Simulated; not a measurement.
# VH5N, LDA: a self-consistent calculation at fixed positions

Program: an electronic-structure code (development build), plane waves with its own PAW datasets. The system is an isolated atom, molecule or cluster in a periodic box.

## Input

Lengths are in Å, energies in eV and positions fractional. Keys for the starting density, mixing and convergence are left out.

```yaml
crystal:
  lattice:
    - [16.700066, 0.0, 0.0]
    - [0.0, 16.700066, 0.0]
    - [0.0, 0.0, 16.700066]
  atoms:
    - { symbol: V, position: [0.5, 0.5, 0.5], spin: 2 }
    - { symbol: H, position: [0.597600906, 0.5, 0.540096093] }
    - { symbol: H, position: [0.451199547, 0.584524864, 0.540096093] }
    - { symbol: "N", position: [0.440011676, 0.396097175, 0.549288424] }
    - { symbol: H, position: [0.440669077, 0.397235827, 0.610351874] }
    - { symbol: H, position: [0.381692199, 0.393781447, 0.531289823] }
    - { symbol: H, position: [0.467165935, 0.344433162, 0.531289823] }
kpoints:
  mp_grid: { grid: [1, 1, 1], shift: [0.0, 0.0, 0.0] }
magnetization:
  spin_polarized: true
scf:
  occupations: { method: fermi_dirac }
hamiltonian:
  pseudopotentials: { kind: paw }
  xc: lda
total_charge: 1
basis:
  ecutwfc: 420
```

## Result

- Free energy: -3303.0471 eV per cell, -471.8639 eV per atom (its zero depends on the PAW datasets)
- Energy extrapolated to zero smearing: -3302.9548 eV per cell
- Valence electrons: 22
- k-points at the start of the run: 1
- Spin: collinear
- Total spin moment of the cell: about 2.0 μB

Electrons near each atom are the smooth valence density's integral over a sphere (radii in Å: V 1.40, H 0.66, N 1.02). The spheres may overlap, only waves up to 11 Å⁻¹ are summed, and the values aren't ionic charges. The spin moments are the program's own, from other spheres that don't overlap.

| Atom | Electrons | Spin moment, μB |
|---|---|---|
| V 1 | 11.82 | 1.45 |
| H 2 | 0.59 | -0.07 |
| H 3 | 0.59 | -0.07 |
| N 4 | 5.47 | -0.01 |
| H 5 | 0.92 | 0.00 |
| H 6 | 0.92 | 0.00 |
| H 7 | 0.92 | 0.00 |

Long-wave Fourier components of the smooth valence density, as its integral over the cell times exp(-iG·r), in electrons:

| h k l | d, Å | Re | Im |
|---|---|---|---|
| 0 0 1 | 16.700 | -21.2 | 2.99 |
| 0 1 0 | 16.700 | -19.8 | -4.15 |
| 1 0 0 | 16.700 | -20.8 | -2.55 |
| 0 1 1 | 11.809 | 20.5 | 1.45 |
| 0 1 -1 | 11.809 | 17.9 | 6.25 |
| 1 0 1 | 11.809 | 20.9 | -0.34 |
| 1 0 -1 | 11.809 | 19.3 | 5.08 |
| 1 1 0 | 11.809 | 17.3 | 5.61 |
| 1 -1 0 | 11.809 | 20.4 | -1.88 |
| 1 1 1 | 9.642 | -18.5 | -3.52 |
| 1 1 -1 | 9.642 | -15.0 | -6.87 |
| 1 -1 1 | 9.642 | -19.1 | 4.41 |
| 1 -1 -1 | 9.642 | -20.3 | -0.91 |
| 0 0 2 | 8.350 | 19.0 | -5.34 |

This state isn't known to be the ground state.
